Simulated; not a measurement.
# La2Se4V2O2, r2SCAN: a self-consistent calculation at fixed positions

Program: an electronic-structure code (development build), plane waves with its own PAW datasets. The cell is a slab in vacuum. It was generated, and needn't be a real material.

## Input

Lengths are in Å, energies in eV and positions fractional. Keys for the starting density, mixing and convergence are left out.

```yaml
crystal:
  lattice:
    - [8.222198, 0.0, 0.0]
    - [0.02703, 6.130293, 0.0]
    - [0.0, 0.0, 16.546689]
  atoms:
    - { symbol: La, position: [0.774857, 0.387809, 0.073211] }
    - { symbol: La, position: [0.229581, 0.397783, 0.21964] }
    - { symbol: Se, position: [0.801145, 0.898036, 0.017398] }
    - { symbol: Se, position: [0.173946, 0.078112, 0.032013] }
    - { symbol: Se, position: [0.550019, 0.140513, 0.18292] }
    - { symbol: Se, position: [0.467319, 0.600939, 0.10882] }
    - { symbol: V, position: [0.9915, 0.869869, 0.146859], spin: 2.0 }
    - { symbol: V, position: [0.484423, 0.97593, 0.030534], spin: 2.0 }
    - { symbol: O, position: [0.930019, 0.155711, 0.182446] }
    - { symbol: O, position: [0.065612, 0.570607, 0.128609] }
kpoints:
  mp_grid: { grid: [3, 3, 1], shift: [0.0, 0.0, 0.0] }
magnetization:
  spin_polarized: true
scf:
  occupations: { method: fermi_dirac }
hamiltonian:
  pseudopotentials: { kind: paw }
  xc: r2scan
basis:
  ecutwfc: 500
```

## Result

- Free energy: -41420.1976 eV per cell, -4142.0198 eV per atom (its zero depends on the PAW datasets)
- Energy extrapolated to zero smearing: -41420.1442 eV per cell
- Valence electrons: 124
- k-points at the start of the run: 5
- Spin: collinear
- Total spin moment of the cell: about 4.0 μB

Electrons near each atom are the smooth valence density's integral over a sphere (radii in Å: La 1.40, Se 1.40, V 1.40, O 0.95). The spheres may overlap, only waves up to 11 Å⁻¹ are summed, and the values aren't ionic charges. The spin moments are the program's own, from other spheres that don't overlap.

| Atom | Electrons | Spin moment, μB |
|---|---|---|
| La 1 | 8.08 | 0.02 |
| La 2 | 8.13 | 0.02 |
| Se 3 | 15.05 | -0.09 |
| Se 4 | 14.89 | -0.26 |
| Se 5 | 14.97 | -0.13 |
| Se 6 | 15.05 | -0.10 |
| V 7 | 12.16 | 1.42 |
| V 8 | 11.72 | 2.31 |
| O 9 | 5.57 | -0.17 |
| O 10 | 5.64 | -0.07 |

Long-wave Fourier components of the smooth valence density, as its integral over the cell times exp(-iG·r), in electrons:

| h k l | d, Å | Re | Im |
|---|---|---|---|
| 0 0 1 | 16.547 | 88.3 | -66.6 |
| 0 0 2 | 8.273 | 22.5 | -72.9 |
| 1 0 0 | 8.222 | -4.27 | 2.22 |
| 1 0 1 | 7.363 | -5.21 | 8.24 |
| 1 0 -1 | 7.363 | -0.36 | 2.01 |
| 0 1 0 | 6.130 | 26.5 | -3.17 |
| 1 0 2 | 5.832 | 0.92 | 10.7 |
| 1 0 -2 | 5.832 | -1.40 | 3.36 |
| 0 1 1 | 5.748 | 17.3 | 1.37 |
| 0 1 -1 | 5.748 | 33.0 | 8.39 |
| 0 0 3 | 5.516 | -8.69 | -34.2 |
| 0 1 2 | 4.926 | 22.6 | 9.98 |
| 0 1 -2 | 4.926 | 20.8 | 18.9 |
| 1 1 0 | 4.925 | -0.48 | 12.4 |

This state isn't known to be the ground state.
